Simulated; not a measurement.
# Pr3Zn3Pt3, PBE: a self-consistent calculation at fixed positions

Program: an electronic-structure code (development build), plane waves with its own PAW datasets. The cell is a known structure type with other elements put in, then strained and with its atoms displaced. It was generated, and needn't be a real material.

## Input

Lengths are in Å, energies in eV and positions fractional. Keys for the starting density, mixing and convergence are left out.

```yaml
crystal:
  lattice:
    - [7.257405, -0.014354, -0.003941]
    - [-3.641134, 6.310153, -0.009193]
    - [-0.002162, -0.00707, 4.056115]
  atoms:
    - { symbol: Pr, position: [0.537457, 0.981322, 0.999178] }
    - { symbol: Pr, position: [0.424014, 0.424902, 0.026398] }
    - { symbol: Pr, position: [0.99073, 0.617987, 0.98731] }
    - { symbol: Zn, position: [0.265789, 0.022088, 0.488635] }
    - { symbol: Zn, position: [0.764705, 0.72327, 0.460992] }
    - { symbol: Zn, position: [0.012036, 0.241988, 0.462167] }
    - { symbol: Pt, position: [0.92211, 0.976132, 0.098448] }
    - { symbol: Pt, position: [0.691758, 0.350742, 0.425139] }
    - { symbol: Pt, position: [0.353081, 0.706527, 0.50428] }
kpoints:
  mp_grid: { grid: [3, 3, 5], shift: [0.0, 0.5, 0.0] }
magnetization:
  spin_polarized: false
scf:
  occupations: { method: fermi_dirac }
  lower_state_search: "off"
hamiltonian:
  pseudopotentials: { kind: paw }
  xc: pbe
basis:
  ecutwfc: 420
```

## Result

- Free energy: -68333.4654 eV per cell, -7592.6073 eV per atom (its zero depends on the PAW datasets)
- Energy extrapolated to zero smearing: -68332.8684 eV per cell
- Valence electrons: 129
- k-points at the start of the run: 23
- Spin: not polarised

Electrons near each atom are the smooth valence density's integral over a sphere (radii in Å: Pr 1.40, Zn 1.40, Pt 1.40). The spheres may overlap, only waves up to 11 Å⁻¹ are summed, and the values aren't ionic charges.

| Atom | Electrons |
|---|---|
| Pr 1 | 10.66 |
| Pr 2 | 10.47 |
| Pr 3 | 10.54 |
| Zn 4 | 11.31 |
| Zn 5 | 11.84 |
| Zn 6 | 11.43 |
| Pt 7 | 17.23 |
| Pt 8 | 17.12 |
| Pt 9 | 17.12 |

Long-wave Fourier components of the smooth valence density, as its integral over the cell times exp(-iG·r), in electrons:

| h k l | d, Å | Re | Im |
|---|---|---|---|
| 0 1 0 | 6.303 | 4.98 | 6.80 |
| 1 -1 0 | 6.300 | 2.47 | -2.12 |
| 1 0 0 | 6.279 | 0.55 | 7.14 |
| 0 0 1 | 4.056 | -19.6 | -19.7 |
| 1 -2 0 | 3.643 | 13.1 | 5.45 |
| 1 1 0 | 3.630 | 14.0 | -8.43 |
| 2 -1 0 | 3.629 | 24.4 | 12.6 |
| 0 1 -1 | 3.416 | 12.1 | 5.70 |
| 1 -1 1 | 3.412 | 7.02 | -4.91 |
| 1 0 -1 | 3.411 | -3.98 | 9.35 |
| 1 -1 -1 | 3.409 | 9.60 | 10.6 |
| 0 1 1 | 3.405 | 2.87 | -1.40 |
| 1 0 1 | 3.403 | 15.2 | -1.15 |
| 0 2 0 | 3.151 | -0.83 | 2.52 |

This state isn't known to be the ground state.
